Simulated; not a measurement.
# Pb2Ag4, revPBE: a self-consistent calculation at fixed positions

Program: an electronic-structure code (development build), plane waves with its own PAW datasets. The cell is a known structure type with other elements put in, at an estimated volume. It was generated, and needn't be a real material.

## Input

Lengths are in Å, energies in eV and positions fractional. Keys for the starting density, mixing and convergence are left out.

```yaml
crystal:
  lattice:
    - [3.893404, 0.0, 0.0]
    - [-1.946702, 3.371789, 0.0]
    - [0.0, 0.0, 11.925419]
  atoms:
    - { symbol: Pb, position: [0.33333, 0.66667, 0.0] }
    - { symbol: Pb, position: [0.66666, 0.33333, 0.5] }
    - { symbol: Ag, position: [0.33333, 0.66667, 0.367] }
    - { symbol: Ag, position: [0.66666, 0.33333, 0.867] }
    - { symbol: Ag, position: [0.0, 0.0, 0.633] }
    - { symbol: Ag, position: [0.0, 0.0, 0.133] }
kpoints:
  mp_grid: { grid: [5, 5, 2], shift: [0.0, 0.0, 0.0] }
magnetization:
  spin_polarized: false
scf:
  occupations: { method: fermi_dirac }
  lower_state_search: "off"
hamiltonian:
  pseudopotentials: { kind: paw }
  xc: revpbe
basis:
  ecutwfc: 420
```

## Result

- Free energy: -54216.2949 eV per cell, -9036.0491 eV per atom (its zero depends on the PAW datasets)
- Energy extrapolated to zero smearing: -54216.2734 eV per cell
- Valence electrons: 104
- k-points at the start of the run: 10
- Spin: not polarised

Electrons near each atom are the smooth valence density's integral over a sphere (radii in Å: Pb 1.40, Ag 1.40). The spheres may overlap, only waves up to 11 Å⁻¹ are summed, and the values aren't ionic charges.

| Atom | Electrons |
|---|---|
| Pb 1 | 12.17 |
| Pb 2 | 12.17 |
| Ag 3 | 18.02 |
| Ag 4 | 18.02 |
| Ag 5 | 18.03 |
| Ag 6 | 18.03 |

Long-wave Fourier components of the smooth valence density, as its integral over the cell times exp(-iG·r), in electrons:

| h k l | d, Å | Re | Im |
|---|---|---|---|
| 0 0 2 | 5.963 | 16.5 | 0.00 |
| 0 1 0 | 3.372 | 5.24 | 0.00 |
| 1 0 0 | 3.372 | 5.24 | 0.00 |
| 1 -1 0 | 3.372 | 5.24 | 0.00 |
| 0 1 1 | 3.245 | 17.0 | -1.49 |
| 0 1 -1 | 3.245 | -17.0 | -1.49 |
| 1 0 1 | 3.245 | -17.0 | 1.49 |
| 1 0 -1 | 3.245 | 17.0 | 1.49 |
| 1 -1 1 | 3.245 | 17.0 | -1.49 |
| 1 -1 -1 | 3.245 | -17.0 | -1.49 |
| 0 0 4 | 2.981 | -34.7 | 0.02 |
| 0 1 2 | 2.935 | -8.48 | -37.1 |
| 0 1 -2 | 2.935 | -8.48 | 37.1 |
| 1 0 2 | 2.935 | -8.48 | -37.1 |

This state isn't known to be the ground state.
